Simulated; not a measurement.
# Hf2Co4, PBE: a self-consistent calculation at fixed positions

Program: an electronic-structure code (development build), plane waves with its own PAW datasets. The cell is strained, with displaced atoms. It was generated, and needn't be a real material.

## Input

Lengths are in Å, energies in eV and positions fractional. Keys for the starting density, mixing and convergence are left out.

```yaml
crystal:
  lattice:
    - [0.160501, 3.375477, 3.625047]
    - [3.572775, 0.073622, 3.711926]
    - [3.392852, 3.282433, 0.253545]
  atoms:
    - { symbol: Hf, position: [0.994799, 0.930201, 0.004926] }
    - { symbol: Hf, position: [0.187178, 0.250755, 0.300925] }
    - { symbol: Co, position: [0.642997, 0.593548, 0.633556] }
    - { symbol: Co, position: [0.10201, 0.61801, 0.69099] }
    - { symbol: Co, position: [0.67494, 0.641046, 0.107196] }
    - { symbol: Co, position: [0.658794, 0.11875, 0.615867] }
kpoints:
  mp_grid: { grid: [5, 5, 5], shift: [0.5, 0.5, 0.5] }
magnetization:
  spin_polarized: false
scf:
  occupations: { method: fermi_dirac }
  lower_state_search: "off"
hamiltonian:
  pseudopotentials: { kind: paw }
  xc: pbe
basis:
  ecutwfc: 420
```

## Result

- Free energy: -51946.6145 eV per cell, -8657.7691 eV per atom (its zero depends on the PAW datasets)
- Energy extrapolated to zero smearing: -51946.4786 eV per cell
- Valence electrons: 120
- k-points at the start of the run: 63
- Spin: not polarised

Electrons near each atom are the smooth valence density's integral over a sphere (radii in Å: Hf 1.40, Co 1.39). The spheres may overlap, only waves up to 11 Å⁻¹ are summed, and the values aren't ionic charges.

| Atom | Electrons |
|---|---|
| Hf 1 | 24.44 |
| Hf 2 | 24.42 |
| Co 3 | 17.23 |
| Co 4 | 17.67 |
| Co 5 | 17.71 |
| Co 6 | 17.23 |

Long-wave Fourier components of the smooth valence density, as its integral over the cell times exp(-iG·r), in electrons:

| h k l | d, Å | Re | Im |
|---|---|---|---|
| 1 1 1 | 4.111 | -9.18 | 16.7 |
| 0 1 0 | 3.998 | -2.57 | 7.19 |
| 1 0 0 | 3.877 | 16.3 | 9.18 |
| 0 0 1 | 3.737 | -0.35 | 4.57 |
| 1 1 0 | 3.526 | -5.19 | 2.18 |
| 0 1 1 | 3.390 | -4.94 | 14.5 |
| 1 0 1 | 3.289 | 2.01 | -1.78 |
| 1 2 1 | 2.573 | 24.6 | 4.60 |
| 2 1 1 | 2.466 | 24.1 | 5.32 |
| 1 -1 0 | 2.372 | 26.2 | -4.13 |
| 1 1 2 | 2.350 | 25.0 | -2.68 |
| 0 1 -1 | 2.348 | 25.1 | 20.9 |
| 1 0 -1 | 2.332 | 27.1 | 5.42 |
| 2 2 1 | 2.195 | 33.5 | -14.2 |

This state isn't known to be the ground state.
